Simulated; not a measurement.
# PdO2Ag2, PBE: a self-consistent calculation at fixed positions

Program: an electronic-structure code (development build), plane waves with its own PAW datasets. The cell is strained, with displaced atoms. It was generated, and needn't be a real material.

## Input

Lengths are in Å, energies in eV and positions fractional. Keys for the starting density, mixing and convergence are left out.

```yaml
crystal:
  lattice:
    - [0.002724, 3.032619, -0.00149]
    - [4.602062, 0.004125, -0.008105]
    - [2.311199, 1.520823, -4.99977]
  atoms:
    - { symbol: Pd, position: [0.003613, 0.036309, 0.001819] }
    - { symbol: O, position: [0.276963, 0.804278, 0.301638] }
    - { symbol: O, position: [0.586332, 0.097294, 0.75711] }
    - { symbol: Ag, position: [0.388582, 0.336592, 0.306621] }
    - { symbol: Ag, position: [0.636478, 0.653191, 0.717594] }
kpoints:
  mp_grid: { grid: [6, 4, 4], shift: [0.5, 0.5, 0.5] }
magnetization:
  spin_polarized: false
scf:
  occupations: { method: fermi_dirac, width: 0.0182 }
  lower_state_search: "off"
hamiltonian:
  pseudopotentials: { kind: paw }
  xc: pbe
basis:
  ecutwfc: 420
```

## Result

- Free energy: -23284.0614 eV per cell, -4656.8123 eV per atom (its zero depends on the PAW datasets)
- Energy extrapolated to zero smearing: -23284.0614 eV per cell
- Valence electrons: 68
- k-points at the start of the run: 48
- Spin: not polarised

Electrons near each atom are the smooth valence density's integral over a sphere (radii in Å: Pd 1.40, O 0.95, Ag 1.40). The spheres may overlap, only waves up to 11 Å⁻¹ are summed, and the values aren't ionic charges.

| Atom | Electrons |
|---|---|
| Pd 1 | 17.64 |
| O 2 | 5.55 |
| O 3 | 5.65 |
| Ag 4 | 17.96 |
| Ag 5 | 17.98 |

Long-wave Fourier components of the smooth valence density, as its integral over the cell times exp(-iG·r), in electrons:

| h k l | d, Å | Re | Im |
|---|---|---|---|
| 0 0 1 | 4.995 | 4.76 | 0.75 |
| 0 1 1 | 4.185 | 0.94 | -1.61 |
| 0 1 0 | 4.174 | 3.05 | -1.82 |
| 1 0 1 | 2.903 | -6.54 | -0.12 |
| 1 0 0 | 2.901 | -10.6 | -0.88 |
| 0 1 2 | 2.702 | 24.6 | -4.77 |
| 0 1 -1 | 2.693 | 26.0 | -3.26 |
| 1 1 1 | 2.534 | 24.9 | -9.30 |
| 1 -1 0 | 2.530 | 23.4 | -1.26 |
| 0 0 2 | 2.498 | -15.2 | 5.23 |
| 0 2 1 | 2.301 | 34.0 | -1.26 |
| 1 1 2 | 2.263 | 1.51 | -1.15 |
| 1 -1 -1 | 2.258 | 8.64 | 2.39 |
| 1 1 0 | 2.258 | 6.17 | -0.52 |

This state isn't known to be the ground state.
